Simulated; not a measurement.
# F6Cl2, r2SCAN: a self-consistent calculation at fixed positions

Program: an electronic-structure code (development build), plane waves with its own PAW datasets. The cell is a known structure type with other elements put in, then strained and with its atoms displaced. It was generated, and needn't be a real material.

## Input

Lengths are in Å, energies in eV and positions fractional. Keys for the starting density, mixing and convergence are left out.

```yaml
crystal:
  lattice:
    - [2.533283, 3.50524, 0.014411]
    - [2.495146, -3.477492, -0.057095]
    - [0.053197, -0.06484, -6.407669]
  atoms:
    - { symbol: F, position: [0.160179, 0.873078, 0.0033] }
    - { symbol: F, position: [0.888096, 0.124329, 0.525098] }
    - { symbol: F, position: [0.533591, 0.445791, 0.778254] }
    - { symbol: F, position: [0.421844, 0.563312, 0.281025] }
    - { symbol: F, position: [0.24135, 0.726203, 0.690756] }
    - { symbol: F, position: [0.778531, 0.242047, 0.196549] }
    - { symbol: Cl, position: [0.284563, 0.638608, 0.938421] }
    - { symbol: Cl, position: [0.669805, 0.341571, 0.415539] }
kpoints:
  mp_grid: { grid: [5, 5, 3], shift: [0.0, 0.0, 0.5] }
magnetization:
  spin_polarized: false
scf:
  occupations: { method: fermi_dirac }
  lower_state_search: "off"
hamiltonian:
  pseudopotentials: { kind: paw }
  xc: r2scan
basis:
  ecutwfc: 500
```

## Result

- Free energy: -7010.9289 eV per cell, -876.3661 eV per atom (its zero depends on the PAW datasets)
- Energy extrapolated to zero smearing: -7010.9289 eV per cell
- Valence electrons: 56
- k-points at the start of the run: 38
- Spin: not polarised

Electrons near each atom are the smooth valence density's integral over a sphere (radii in Å: F 0.96, Cl 1.28). The spheres may overlap, only waves up to 11 Å⁻¹ are summed, and the values aren't ionic charges.

| Atom | Electrons |
|---|---|
| F 1 | 7.11 |
| F 2 | 6.73 |
| F 3 | 6.71 |
| F 4 | 6.69 |
| F 5 | 6.74 |
| F 6 | 6.77 |
| Cl 7 | 8.46 |
| Cl 8 | 7.06 |

Long-wave Fourier components of the smooth valence density, as its integral over the cell times exp(-iG·r), in electrons:

| h k l | d, Å | Re | Im |
|---|---|---|---|
| 0 0 1 | 6.406 | 0.00 | 0.24 |
| 1 0 0 | 4.102 | -5.35 | -3.27 |
| 0 1 0 | 4.058 | -8.80 | -0.03 |
| 1 -1 0 | 3.491 | -7.44 | 3.26 |
| 0 1 1 | 3.469 | -8.60 | 8.14 |
| 1 0 1 | 3.457 | 8.69 | -9.99 |
| 1 0 -1 | 3.451 | -9.36 | -9.89 |
| 0 1 -1 | 3.389 | 8.16 | 9.12 |
| 0 0 2 | 3.203 | -3.80 | 0.40 |
| 1 -1 -1 | 3.092 | -6.21 | -7.98 |
| 1 -1 1 | 3.039 | 2.54 | -5.41 |
| 0 1 2 | 2.546 | 13.4 | -5.87 |
| 1 0 2 | 2.527 | 13.5 | -7.39 |
| 1 0 -2 | 2.522 | 11.9 | 5.86 |

This state isn't known to be the ground state.
